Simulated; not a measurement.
# Sr4Sn2S8, LDA: a self-consistent calculation at fixed positions

Program: an electronic-structure code (development build), plane waves with its own PAW datasets. The cell is a known structure type with other elements put in, at an estimated volume, with no exact symmetry. It was generated, and needn't be a real material.

## Input

Lengths are in Å, energies in eV and positions fractional. Keys for the starting density, mixing and convergence are left out.

```yaml
crystal:
  lattice:
    - [-10.18109145, -0.26764174, -0.29077341]
    - [-0.03275106, -5.21189647, 3.62677056]
    - [0.24384941, 5.22174545, 3.64079112]
  atoms:
    - { symbol: Sr, position: [0.00405, 0.237109, 0.204708] }
    - { symbol: Sr, position: [0.475709, 0.228753, 0.20231] }
    - { symbol: Sr, position: [0.734809, 0.467514, 0.816788] }
    - { symbol: Sr, position: [0.235944, 0.87439, 0.466338] }
    - { symbol: Sn, position: [0.7617, 0.899848, 0.478574] }
    - { symbol: Sn, position: [0.272655, 0.483575, 0.95277] }
    - { symbol: S, position: [0.941787, 0.079667, 0.577901] }
    - { symbol: S, position: [0.063006, 0.68486, 0.104456] }
    - { symbol: S, position: [0.54799, 0.086198, 0.648728] }
    - { symbol: S, position: [0.447644, 0.673957, 0.104052] }
    - { symbol: S, position: [0.755977, 0.499668, 0.382615] }
    - { symbol: S, position: [0.23869, 0.388759, 0.516254] }
    - { symbol: S, position: [0.741554, 0.922839, 0.127999] }
    - { symbol: S, position: [0.223604, 0.077086, 0.945137] }
kpoints:
  mp_grid: { grid: [2, 3, 3], shift: [0.5, 0.0, 0.0] }
magnetization:
  spin_polarized: false
scf:
  occupations: { method: fermi_dirac }
  lower_state_search: "off"
hamiltonian:
  pseudopotentials: { kind: paw }
  xc: lda
basis:
  ecutwfc: 420
```

## Result

- Free energy: -32509.3309 eV per cell, -2322.0951 eV per atom (its zero depends on the PAW datasets)
- Energy extrapolated to zero smearing: -32509.3308 eV per cell
- Valence electrons: 116
- k-points at the start of the run: 9
- Spin: not polarised

Electrons near each atom are the smooth valence density's integral over a sphere (radii in Å: Sr 1.40, Sn 1.40, S 1.32). The spheres may overlap, only waves up to 11 Å⁻¹ are summed, and the values aren't ionic charges.

| Atom | Electrons |
|---|---|
| Sr 1 | 8.02 |
| Sr 2 | 7.99 |
| Sr 3 | 8.01 |
| Sr 4 | 8.05 |
| Sn 5 | 12.73 |
| Sn 6 | 12.48 |
| S 7 | 5.53 |
| S 8 | 5.24 |
| S 9 | 5.20 |
| S 10 | 5.46 |
| S 11 | 5.32 |
| S 12 | 5.24 |
| S 13 | 5.41 |
| S 14 | 5.27 |

Long-wave Fourier components of the smooth valence density, as its integral over the cell times exp(-iG·r), in electrons:

| h k l | d, Å | Re | Im |
|---|---|---|---|
| 1 0 0 | 10.158 | 0.17 | -1.76 |
| 0 0 1 | 5.958 | -0.38 | -12.0 |
| 0 1 0 | 5.955 | 1.80 | -4.98 |
| 1 0 -1 | 5.322 | -4.61 | -14.4 |
| 0 1 -1 | 5.211 | -23.0 | -0.10 |
| 1 -1 0 | 5.176 | 8.52 | 10.1 |
| 1 1 0 | 5.100 | -1.93 | 11.5 |
| 2 0 0 | 5.079 | -25.7 | 1.51 |
| 1 0 1 | 4.974 | -4.34 | -19.2 |
| 1 1 -1 | 4.739 | -0.41 | -0.52 |
| 1 -1 1 | 4.541 | 3.21 | 0.57 |
| 2 0 -1 | 4.021 | 5.84 | 12.6 |
| 2 -1 0 | 3.897 | 5.94 | 12.9 |
| 2 1 0 | 3.832 | 8.22 | -16.5 |

This state isn't known to be the ground state.
